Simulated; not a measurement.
# BrPrF4Bi2, a composed functional: a self-consistent calculation at fixed positions

Program: an electronic-structure code (development build), plane waves with its own PAW datasets. The cell is a known structure type with other elements put in, at an estimated volume. It was generated, and needn't be a real material.

## Input

Lengths are in Å, energies in eV and positions fractional. Keys for the starting density, mixing and convergence are left out.

```yaml
crystal:
  lattice:
    - [3.9732345, 0.0, 0.0]
    - [0.0, 3.9732345, 0.0]
    - [0.0, 0.0, 9.39277427]
  atoms:
    - { symbol: Br, position: [0.0, 0.0, 0.5] }
    - { symbol: Pr, position: [0.0, 0.0, 0.0] }
    - { symbol: F, position: [0.5, 0.0, 0.85] }
    - { symbol: F, position: [0.0, 0.5, 0.85] }
    - { symbol: F, position: [0.5, 0.0, 0.15] }
    - { symbol: F, position: [0.0, 0.5, 0.15] }
    - { symbol: Bi, position: [0.5, 0.5, 0.728] }
    - { symbol: Bi, position: [0.5, 0.5, 0.272] }
kpoints:
  mp_grid: { grid: [5, 5, 2], shift: [0.5, 0.5, 0.5] }
magnetization:
  spin_polarized: false
scf:
  occupations: { method: fermi_dirac }
  lower_state_search: "off"
hamiltonian:
  pseudopotentials: { kind: paw }
  xc: { exchange: { pbe: 0.41, rpw86: 0.59 }, correlation: vwn5 }
basis:
  ecutwfc: 420
```

## Result

- Free energy: -38261.1479 eV per cell, -4782.6435 eV per atom (its zero depends on the PAW datasets)
- Energy extrapolated to zero smearing: -38260.8142 eV per cell
- Valence electrons: 78
- k-points at the start of the run: 6
- Spin: not polarised

Electrons near each atom are the smooth valence density's integral over a sphere (radii in Å: Br 1.40, Pr 1.40, F 0.96, Bi 1.40). The spheres may overlap, only waves up to 11 Å⁻¹ are summed, and the values aren't ionic charges.

| Atom | Electrons |
|---|---|
| Br 1 | 6.04 |
| Pr 2 | 10.51 |
| F 3 | 6.80 |
| F 4 | 6.80 |
| F 5 | 6.80 |
| F 6 | 6.80 |
| Bi 7 | 12.76 |
| Bi 8 | 12.76 |

Long-wave Fourier components of the smooth valence density, as its integral over the cell times exp(-iG·r), in electrons:

| h k l | d, Å | Re | Im |
|---|---|---|---|
| 0 0 1 | 9.393 | 17.4 | 0.00 |
| 0 0 2 | 4.696 | -15.2 | 0.00 |
| 0 1 0 | 3.973 | -8.12 | 0.00 |
| 1 0 0 | 3.973 | -8.12 | 0.00 |
| 0 1 1 | 3.659 | 5.83 | 0.00 |
| 0 1 -1 | 3.659 | 5.83 | 0.00 |
| 1 0 1 | 3.659 | 5.83 | 0.00 |
| 1 0 -1 | 3.659 | 5.83 | 0.00 |
| 0 0 3 | 3.131 | -11.5 | 0.00 |
| 0 1 2 | 3.033 | 24.1 | 0.00 |
| 0 1 -2 | 3.033 | 24.1 | 0.00 |
| 1 0 2 | 3.033 | 24.1 | 0.00 |
| 1 0 -2 | 3.033 | 24.1 | 0.00 |
| 1 1 0 | 2.809 | 1.35 | 0.00 |

This state isn't known to be the ground state.
